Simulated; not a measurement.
# F9K, r2SCAN: a self-consistent calculation at fixed positions

Program: an electronic-structure code (development build), plane waves with its own PAW datasets. The system is an isolated atom, molecule or cluster in a periodic box.

## Input

Lengths are in Å, energies in eV and positions fractional. Keys for the starting density, mixing and convergence are left out.

```yaml
crystal:
  lattice:
    - [14.641159, 0.0, 0.0]
    - [0.0, 14.641159, 0.0]
    - [0.0, 0.0, 14.641159]
  atoms:
    - { symbol: F, position: [0.368999246, 0.368999246, 0.491666087] }
    - { symbol: F, position: [0.631000754, 0.368999246, 0.491666087] }
    - { symbol: F, position: [0.5, 0.368999246, 0.623232616] }
    - { symbol: F, position: [0.368999246, 0.631000754, 0.491666087] }
    - { symbol: F, position: [0.368999246, 0.5, 0.623232616] }
    - { symbol: K, position: [0.5, 0.5, 0.5] }
    - { symbol: F, position: [0.5, 0.5, 0.330999173] }
    - { symbol: F, position: [0.631000754, 0.631000754, 0.491666087] }
    - { symbol: F, position: [0.5, 0.631000754, 0.623232616] }
    - { symbol: F, position: [0.631000754, 0.5, 0.623232616] }
kpoints:
  mp_grid: { grid: [1, 1, 1], shift: [0.0, 0.0, 0.0] }
magnetization:
  spin_polarized: false
scf:
  occupations: { method: fermi_dirac }
  lower_state_search: "off"
hamiltonian:
  pseudopotentials: { kind: paw }
  xc: r2scan
basis:
  ecutwfc: 500
```

## Result

- Free energy: -8797.3866 eV per cell, -879.7387 eV per atom (its zero depends on the PAW datasets)
- Energy extrapolated to zero smearing: -8796.6203 eV per cell
- Valence electrons: 72
- k-points at the start of the run: 1
- Spin: not polarised

Electrons near each atom are the smooth valence density's integral over a sphere (radii in Å: F 0.96, K 1.40). The spheres may overlap, only waves up to 11 Å⁻¹ are summed, and the values aren't ionic charges.

| Atom | Electrons |
|---|---|
| F 1 | 6.31 |
| F 2 | 6.31 |
| F 3 | 6.30 |
| F 4 | 6.31 |
| F 5 | 6.30 |
| K 6 | 7.87 |
| F 7 | 6.35 |
| F 8 | 6.31 |
| F 9 | 6.30 |
| F 10 | 6.30 |

Long-wave Fourier components of the smooth valence density, as its integral over the cell times exp(-iG·r), in electrons:

| h k l | d, Å | Re | Im |
|---|---|---|---|
| 0 0 1 | 14.641 | -59.4 | 11.9 |
| 0 1 0 | 14.641 | -57.6 | 0.00 |
| 1 0 0 | 14.641 | -57.6 | 0.00 |
| 0 1 1 | 10.353 | 46.6 | -9.13 |
| 0 1 -1 | 10.353 | 46.6 | 9.13 |
| 1 0 1 | 10.353 | 46.6 | -9.13 |
| 1 0 -1 | 10.353 | 46.6 | 9.13 |
| 1 1 0 | 10.353 | 46.4 | 0.00 |
| 1 -1 0 | 10.353 | 46.4 | 0.00 |
| 1 1 1 | 8.453 | -36.9 | 6.28 |
| 1 1 -1 | 8.453 | -36.9 | -6.28 |
| 1 -1 1 | 8.453 | -36.9 | 6.28 |
| 1 -1 -1 | 8.453 | -36.9 | -6.28 |
| 0 0 2 | 7.321 | 31.5 | -18.3 |

This state isn't known to be the ground state.
